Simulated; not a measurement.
# TiCa2O2, a composed functional: a self-consistent calculation at fixed positions

Program: an electronic-structure code (development build), plane waves with its own PAW datasets. The cell is a known structure type with other elements put in, at an estimated volume. It was generated, and needn't be a real material.

## Input

Lengths are in Å, energies in eV and positions fractional. Keys for the starting density, mixing and convergence are left out.

```yaml
crystal:
  lattice:
    - [0.0, 3.57451425, 0.0]
    - [3.57451425, 0.0, 0.0]
    - [1.78725713, 1.78725713, -6.10144839]
  atoms:
    - { symbol: Ti, position: [0.0, 0.0, 0.0], spin: 1.0 }
    - { symbol: Ca, position: [0.34681, 0.34681, 0.30638] }
    - { symbol: Ca, position: [0.65319, 0.65319, 0.69362] }
    - { symbol: O, position: [0.14331, 0.14331, 0.71338] }
    - { symbol: O, position: [0.85669, 0.85669, 0.28662] }
kpoints:
  mp_grid: { grid: [5, 5, 3], shift: [0, 0, 0] }
magnetization:
  spin_polarized: true
scf:
  occupations: { method: fermi_dirac }
hamiltonian:
  pseudopotentials: { kind: paw }
  xc:
    exchange: pbe
    correlation: pbe
    exx: { coeff: 0.471, omega: 0.309 }
basis:
  ecutwfc: 420
```

## Result

- Free energy: -7274.4712 eV per cell, -1454.8942 eV per atom (its zero depends on the PAW datasets)
- Energy extrapolated to zero smearing: -7274.4590 eV per cell
- Valence electrons: 44
- k-points at the start of the run: 24
- Spin: collinear
- Total spin moment of the cell: about -0.1 μB

Electrons near each atom are the smooth valence density's integral over a sphere (radii in Å: Ti 1.40, Ca 1.40, O 0.95). The spheres may overlap, only waves up to 11 Å⁻¹ are summed, and the values aren't ionic charges. The spin moments are the program's own, from other spheres that don't overlap.

| Atom | Electrons | Spin moment, μB |
|---|---|---|
| Ti 1 | 12.11 | 0.33 |
| Ca 2 | 8.51 | -0.04 |
| Ca 3 | 8.51 | -0.04 |
| O 4 | 5.84 | -0.02 |
| O 5 | 5.84 | -0.02 |

Long-wave Fourier components of the smooth valence density, as its integral over the cell times exp(-iG·r), in electrons:

| h k l | d, Å | Re | Im |
|---|---|---|---|
| 0 0 1 | 6.101 | 2.31 | 0.00 |
| 0 1 0 | 3.430 | 6.85 | 0.00 |
| 0 1 1 | 3.430 | 6.85 | 0.00 |
| 1 0 0 | 3.430 | 6.85 | 0.00 |
| 1 0 1 | 3.430 | 6.85 | 0.00 |
| 0 0 2 | 3.051 | -9.29 | 0.00 |
| 0 1 2 | 2.685 | 8.73 | 0.00 |
| 1 0 2 | 2.685 | 8.73 | 0.00 |
| 0 1 -1 | 2.685 | 8.73 | 0.00 |
| 1 0 -1 | 2.685 | 8.73 | 0.00 |
| 1 1 1 | 2.528 | 23.9 | 0.00 |
| 1 -1 0 | 2.528 | 23.9 | 0.00 |
| 1 1 0 | 2.335 | 0.82 | 0.00 |
| 1 1 2 | 2.335 | 0.82 | 0.00 |

A later search on this cell and these settings reached a state 16 meV per atom lower, so the state above isn't the ground state.
